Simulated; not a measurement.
# Sm2O2Cl2, revPBE +U: a self-consistent calculation at fixed positions

Program: an electronic-structure code (development build), plane waves with its own PAW datasets. The cell is a slab in vacuum. It was generated, and needn't be a real material.

## Input

Lengths are in Å, energies in eV and positions fractional. Keys for the starting density, mixing and convergence are left out.

```yaml
crystal:
  lattice:
    - [6.676322, 0.0, 0.0]
    - [0.103787, -4.176117, 0.0]
    - [0.0, 0.0, 19.11646918]
  atoms:
    - { symbol: Sm, position: [0.178643, 0.525045, 0.55081128], spin: 5.0 }
    - { symbol: Sm, position: [0.822379, 0.995381, 0.4551612], spin: 5.0 }
    - { symbol: O, position: [0.981647, 0.00193, 0.55535722] }
    - { symbol: O, position: [0.985758, 0.525253, 0.45646425] }
    - { symbol: Cl, position: [0.62821, 0.49992, 0.55526461] }
    - { symbol: Cl, position: [0.387539, 0.983256, 0.44464278] }
kpoints:
  mp_grid: { grid: [3, 4, 1], shift: [0.5, 0.5, 0.0] }
magnetization:
  spin_polarized: true
scf:
  occupations: { method: methfessel_paxton, width: 0.0127 }
hamiltonian:
  pseudopotentials: { kind: paw }
  xc: revpbe
  hubbard:
    projectors: all-electron-ortho-atomic
    sites: [{ species: Sm, l: f, u_eff: 4.3 }]
efield:
  axis: 3
  dipole_correction: true
  amplitude: -0.073
basis:
  ecutwfc: 420
```

## Result

- Free energy: -19813.4645 eV per cell, -3302.2441 eV per atom (its zero depends on the PAW datasets)
- Energy extrapolated to zero smearing: -19813.4645 eV per cell
- Valence electrons: 58
- k-points at the start of the run: 6
- Spin: collinear
- Total spin moment of the cell: about 10.0 μB

Electrons near each atom are the smooth valence density's integral over a sphere (radii in Å: Sm 1.40, O 0.95, Cl 1.28). The spheres may overlap, only waves up to 11 Å⁻¹ are summed, and the values aren't ionic charges. The spin moments are the program's own, from other spheres that don't overlap.

| Atom | Electrons | Spin moment, μB |
|---|---|---|
| Sm 1 | 13.54 | 4.93 |
| Sm 2 | 13.62 | 4.87 |
| O 3 | 5.61 | -0.12 |
| O 4 | 5.65 | -0.10 |
| Cl 5 | 6.22 | -0.03 |
| Cl 6 | 6.22 | -0.03 |

Long-wave Fourier components of the smooth valence density, as the integral over the cell of the density times exp(-iG·r), in electrons:

| h k l | d, Å | Re | Im |
|---|---|---|---|
| 0 0 1 | 19.116 | -54.3 | 0.99 |
| 0 0 2 | 9.558 | 44.1 | -1.64 |
| 1 0 0 | 6.674 | 14.3 | 1.65 |
| 0 0 3 | 6.372 | -29.8 | 1.71 |
| 1 0 1 | 6.301 | -9.88 | -0.93 |
| 1 0 -1 | 6.301 | -17.4 | -2.42 |
| 1 0 2 | 5.472 | 4.66 | 0.47 |
| 1 0 -2 | 5.472 | 19.0 | 2.96 |
| 0 0 4 | 4.779 | 14.2 | -1.16 |
| 1 0 3 | 4.609 | 0.76 | -0.41 |
| 1 0 -3 | 4.609 | -18.7 | -3.08 |
| 0 1 0 | 4.176 | 0.17 | 3.38 |
| 0 1 1 | 4.080 | -0.16 | -9.55 |
| 0 1 -1 | 4.080 | -0.15 | 3.19 |

This state isn't known to be the ground state. An open f shell has many self-consistent states, and a run often ends in a higher one.
